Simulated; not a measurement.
# Ca2TaBr6, PBE: a self-consistent calculation at fixed positions

Program: an electronic-structure code (development build), plane waves with its own PAW datasets. The cell is a known structure type with other elements put in, at an estimated volume. It was generated, and needn't be a real material.

## Input

Lengths are in Å, energies in eV and positions fractional. Keys for the starting density, mixing and convergence are left out.

```yaml
crystal:
  lattice:
    - [0.0, 4.936419, 4.936419]
    - [4.936419, 0.0, 4.936419]
    - [4.936419, 4.936419, 0.0]
  atoms:
    - { symbol: Ca, position: [0.25, 0.25, 0.25] }
    - { symbol: Ca, position: [0.75, 0.75, 0.75] }
    - { symbol: Ta, position: [0.0, 0.0, 0.0] }
    - { symbol: Br, position: [0.755, 0.245, 0.245] }
    - { symbol: Br, position: [0.245, 0.755, 0.245] }
    - { symbol: Br, position: [0.245, 0.755, 0.755] }
    - { symbol: Br, position: [0.755, 0.245, 0.755] }
    - { symbol: Br, position: [0.245, 0.245, 0.755] }
    - { symbol: Br, position: [0.755, 0.755, 0.245] }
kpoints:
  mp_grid: { grid: [3, 3, 3], shift: [0.0, 0.0, 0.0] }
magnetization:
  spin_polarized: false
scf:
  occupations: { method: fermi_dirac }
  lower_state_search: "off"
hamiltonian:
  pseudopotentials: { kind: paw }
  xc: pbe
basis:
  ecutwfc: 420
```

## Result

- Free energy: -30273.2723 eV per cell, -3363.6969 eV per atom (its zero depends on the PAW datasets)
- Energy extrapolated to zero smearing: -30273.1890 eV per cell
- Valence electrons: 75
- k-points at the start of the run: 4
- Spin: not polarised

Electrons near each atom are the smooth valence density's integral over a sphere (radii in Å: Ca 1.40, Ta 1.40, Br 1.40). The spheres may overlap, only waves up to 11 Å⁻¹ are summed, and the values aren't ionic charges.

| Atom | Electrons |
|---|---|
| Ca 1 | 8.22 |
| Ca 2 | 8.22 |
| Ta 3 | 11.80 |
| Br 4 | 6.23 |
| Br 5 | 6.23 |
| Br 6 | 6.23 |
| Br 7 | 6.23 |
| Br 8 | 6.23 |
| Br 9 | 6.23 |

Long-wave Fourier components of the smooth valence density, as its integral over the cell times exp(-iG·r), in electrons:

| h k l | d, Å | Re | Im |
|---|---|---|---|
| 0 0 1 | 5.700 | 11.5 | 0.00 |
| 0 1 0 | 5.700 | 11.5 | 0.00 |
| 1 0 0 | 5.700 | 11.5 | 0.00 |
| 1 1 1 | 5.700 | 11.5 | 0.00 |
| 0 1 1 | 4.936 | 5.11 | 0.00 |
| 1 0 1 | 4.936 | 5.11 | 0.00 |
| 1 1 0 | 4.936 | 5.11 | 0.00 |
| 0 1 -1 | 3.491 | 12.8 | 0.00 |
| 1 0 -1 | 3.491 | 12.8 | 0.00 |
| 1 1 2 | 3.491 | 12.8 | 0.00 |
| 1 2 1 | 3.491 | 12.8 | 0.00 |
| 1 -1 0 | 3.491 | 12.8 | 0.00 |
| 2 1 1 | 3.491 | 12.8 | 0.00 |
| 0 1 2 | 2.977 | 6.42 | 0.00 |

This state isn't known to be the ground state.
